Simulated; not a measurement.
# K2Zn2Ge2, r2SCAN0: a self-consistent calculation at fixed positions

Program: an electronic-structure code (development build), plane waves with its own PAW datasets. The cell is a known structure type with other elements put in, at an estimated volume. It was generated, and needn't be a real material.

## Input

Lengths are in Å, energies in eV and positions fractional. Keys for the starting density, mixing and convergence are left out.

```yaml
crystal:
  lattice:
    - [4.318891, 0.0, 0.0]
    - [-2.159446, 3.740274, 0.0]
    - [0.0, 0.0, 9.988626]
  atoms:
    - { symbol: K, position: [0.0, 0.0, 0.0] }
    - { symbol: K, position: [0.0, 0.0, 0.5] }
    - { symbol: Zn, position: [0.3333, 0.6667, 0.75] }
    - { symbol: Zn, position: [0.6666, 0.3333, 0.25] }
    - { symbol: Ge, position: [0.3333, 0.6667, 0.25] }
    - { symbol: Ge, position: [0.6666, 0.3333, 0.75] }
kpoints:
  mp_grid: { grid: [3, 3, 1], shift: [0, 0, 0] }
magnetization:
  spin_polarized: false
scf:
  occupations: { method: fermi_dirac }
hamiltonian:
  pseudopotentials: { kind: paw }
  xc: r2scan0
basis:
  ecutwfc: 500
```

## Result

The hybrid ran on the mesh above. Its free energy and density were then corrected to a 5×5×2 mesh, by adding the change that an r2SCAN run showed between the two meshes.

- Free energy: -18337.0748 eV per cell, -3056.1791 eV per atom (its zero depends on the PAW datasets)
- Valence electrons: 70
- k-points at the start of the run: 4
- Spin: not polarised

Electrons near each atom are the smooth valence density's integral over a sphere (radii in Å: K 1.40, Zn 1.40, Ge 1.40). The spheres may overlap, only waves up to 11 Å⁻¹ are summed, and the values aren't ionic charges.

| Atom | Electrons |
|---|---|
| K 1 | 7.87 |
| K 2 | 7.87 |
| Zn 3 | 11.30 |
| Zn 4 | 11.30 |
| Ge 5 | 12.91 |
| Ge 6 | 12.91 |

Long-wave Fourier components of the smooth valence density, as its integral over the cell times exp(-iG·r), in electrons:

| h k l | d, Å | Re | Im |
|---|---|---|---|
| 0 0 2 | 4.994 | -31.1 | 0.00 |
| 0 1 0 | 3.740 | -8.23 | 0.00 |
| 1 0 0 | 3.740 | -8.24 | -0.01 |
| 1 -1 0 | 3.740 | -8.24 | -0.01 |
| 0 1 1 | 3.503 | 2.43 | 0.00 |
| 0 1 -1 | 3.503 | -2.43 | 0.00 |
| 1 0 1 | 3.503 | -2.43 | 0.00 |
| 1 0 -1 | 3.503 | 2.43 | 0.00 |
| 1 -1 1 | 3.503 | 2.43 | 0.00 |
| 1 -1 -1 | 3.503 | -2.43 | 0.00 |
| 0 1 2 | 2.994 | 28.1 | 0.00 |
| 0 1 -2 | 2.994 | 28.1 | 0.00 |
| 1 0 2 | 2.994 | 28.2 | 0.01 |
| 1 0 -2 | 2.994 | 28.2 | 0.01 |

This state isn't known to be the ground state.
